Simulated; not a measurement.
# EuB6, r2SCAN +U: a self-consistent calculation at fixed positions

Program: an electronic-structure code (development build), plane waves with its own PAW datasets. The cell is strained, with displaced atoms. It was generated, and needn't be a real material.

## Input

Lengths are in Å, energies in eV and positions fractional. Keys for the starting density, mixing and convergence are left out.

```yaml
crystal:
  lattice:
    - [4.003932, 0.018325, 0.023299]
    - [0.018325, 4.033578, -0.008667]
    - [0.023299, -0.008667, 4.038556]
  atoms:
    - { symbol: Eu, position: [0.937435, 0.010918, 0.027086] }
    - { symbol: B, position: [0.209142, 0.585043, 0.500098] }
    - { symbol: B, position: [0.491838, 0.199055, 0.51532] }
    - { symbol: B, position: [0.813086, 0.492149, 0.520767] }
    - { symbol: B, position: [0.431747, 0.810853, 0.48565] }
    - { symbol: B, position: [0.470056, 0.508517, 0.15897] }
    - { symbol: B, position: [0.505136, 0.531993, 0.756225] }
kpoints:
  mp_grid: { grid: [5, 5, 5], shift: [0.0, 0.5, 0.0] }
magnetization:
  spin_polarized: true
scf:
  occupations: { method: fermi_dirac, width: 0.0321 }
hamiltonian:
  pseudopotentials: { kind: paw }
  xc: r2scan
  hubbard:
    projectors: all-electron-ortho-atomic
    sites: [{ species: Eu, l: f, u: 3.21, j: 0.67 }]
basis:
  ecutwfc: 500
```

## Result

- Free energy: -9718.4791 eV per cell, -1388.3542 eV per atom (its zero depends on the PAW datasets)
- Energy extrapolated to zero smearing: -9718.4776 eV per cell
- Valence electrons: 35
- k-points at the start of the run: 63
- Spin: collinear
- Total spin moment of the cell: about 6.9 μB

Electrons near each atom are the smooth valence density's integral over a sphere (radii in Å: Eu 1.40, B 1.15). The spheres may overlap, only waves up to 11 Å⁻¹ are summed, and the values aren't ionic charges. The spin moments are the program's own, from other spheres that don't overlap.

| Atom | Electrons | Spin moment, μB |
|---|---|---|
| Eu 1 | 14.92 | 6.71 |
| B 2 | 4.31 | 0.00 |
| B 3 | 3.57 | 0.00 |
| B 4 | 3.57 | 0.00 |
| B 5 | 4.29 | 0.00 |
| B 6 | 3.38 | -0.01 |
| B 7 | 4.23 | 0.00 |

Eigenvalues of the Hubbard occupation matrices (spin up; spin down):

- Eu 1 4f: 0.95 0.96 0.97 0.98 0.98 0.98 0.99; 0.00 0.00 0.00 0.00 0.00 0.00 0.01

Long-wave Fourier components of the smooth valence density, as the integral over the cell of the density times exp(-iG·r), in electrons:

| h k l | d, Å | Re | Im |
|---|---|---|---|
| 0 0 1 | 4.038 | 5.02 | -1.43 |
| 0 1 0 | 4.033 | 5.69 | 0.65 |
| 1 0 0 | 4.004 | 4.58 | 3.24 |
| 0 1 -1 | 2.860 | 10.1 | 0.75 |
| 1 0 1 | 2.860 | 9.62 | 2.52 |
| 1 1 0 | 2.855 | 11.0 | 2.77 |
| 0 1 1 | 2.848 | 9.81 | -3.36 |
| 1 -1 0 | 2.829 | 7.99 | 4.07 |
| 1 0 -1 | 2.827 | 9.16 | 5.89 |
| 1 1 1 | 2.337 | 8.52 | 1.36 |
| 1 -1 1 | 2.329 | 10.1 | 2.88 |
| 1 1 -1 | 2.325 | 7.11 | 3.49 |
| 1 -1 -1 | 2.305 | 8.24 | 4.55 |
| 0 0 2 | 2.019 | 7.28 | -2.69 |

This state isn't known to be the ground state.
